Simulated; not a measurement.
# Al2Mo2B2, r2SCAN: a self-consistent calculation at fixed positions

Program: an electronic-structure code (development build), plane waves with its own PAW datasets. The cell is a crystal's, with a point defect. It was generated, and needn't be a real material.

## Input

Lengths are in Å, energies in eV and positions fractional. Keys for the starting density, mixing and convergence are left out.

```yaml
crystal:
  lattice:
    - [3.222072, -4.2e-05, -0.003179]
    - [1.611127, -7.025556, -0.00353]
    - [0.003071, -0.000861, -3.115448]
  atoms:
    - { symbol: Al, position: [0.087639, 0.818716, 0.860315] }
    - { symbol: Mo, position: [0.843415, 0.185431, 0.229004] }
    - { symbol: Al, position: [0.300291, 0.395493, 0.729428] }
    - { symbol: Mo, position: [0.734459, 0.60909, 0.200148] }
    - { symbol: B, position: [0.385325, 0.056182, 0.768024] }
    - { symbol: B, position: [0.503791, 0.931294, 0.227024] }
kpoints:
  mp_grid: { grid: [6, 3, 6], shift: [0.5, 0.5, 0.5] }
magnetization:
  spin_polarized: false
scf:
  occupations: { method: fermi_dirac }
  lower_state_search: "off"
hamiltonian:
  pseudopotentials: { kind: paw }
  xc: r2scan
basis:
  ecutwfc: 500
```

## Result

- Free energy: -11328.6765 eV per cell, -1888.1127 eV per atom (its zero depends on the PAW datasets)
- Energy extrapolated to zero smearing: -11328.6098 eV per cell
- Valence electrons: 40
- k-points at the start of the run: 54
- Spin: not polarised

Electrons near each atom are the smooth valence density's integral over a sphere (radii in Å: Al 1.40, Mo 1.40, B 1.15). The spheres may overlap, only waves up to 11 Å⁻¹ are summed, and the values aren't ionic charges.

| Atom | Electrons |
|---|---|
| Al 1 | 2.90 |
| Mo 2 | 12.91 |
| Al 3 | 2.63 |
| Mo 4 | 12.97 |
| B 5 | 3.23 |
| B 6 | 3.34 |

Long-wave Fourier components of the smooth valence density, as the integral over the cell of the density times exp(-iG·r), in electrons:

| h k l | d, Å | Re | Im |
|---|---|---|---|
| 0 1 0 | 7.026 | -0.80 | -2.65 |
| 0 2 0 | 3.513 | -2.39 | -13.5 |
| 1 1 0 | 3.141 | 0.95 | -8.42 |
| 1 0 0 | 3.140 | 1.37 | 13.0 |
| 0 0 1 | 3.115 | 4.39 | -14.6 |
| 0 1 1 | 2.849 | -2.07 | 3.25 |
| 0 1 -1 | 2.847 | 0.37 | -1.39 |
| 1 2 0 | 2.655 | 6.23 | -5.47 |
| 1 -1 0 | 2.655 | -0.33 | 0.27 |
| 0 3 0 | 2.342 | -1.93 | 6.84 |
| 0 2 1 | 2.332 | -8.10 | 0.68 |
| 0 2 -1 | 2.330 | 7.92 | -4.98 |
| 1 1 1 | 2.214 | -5.36 | -3.86 |
| 1 0 1 | 2.214 | 9.61 | -0.10 |

This state isn't known to be the ground state.
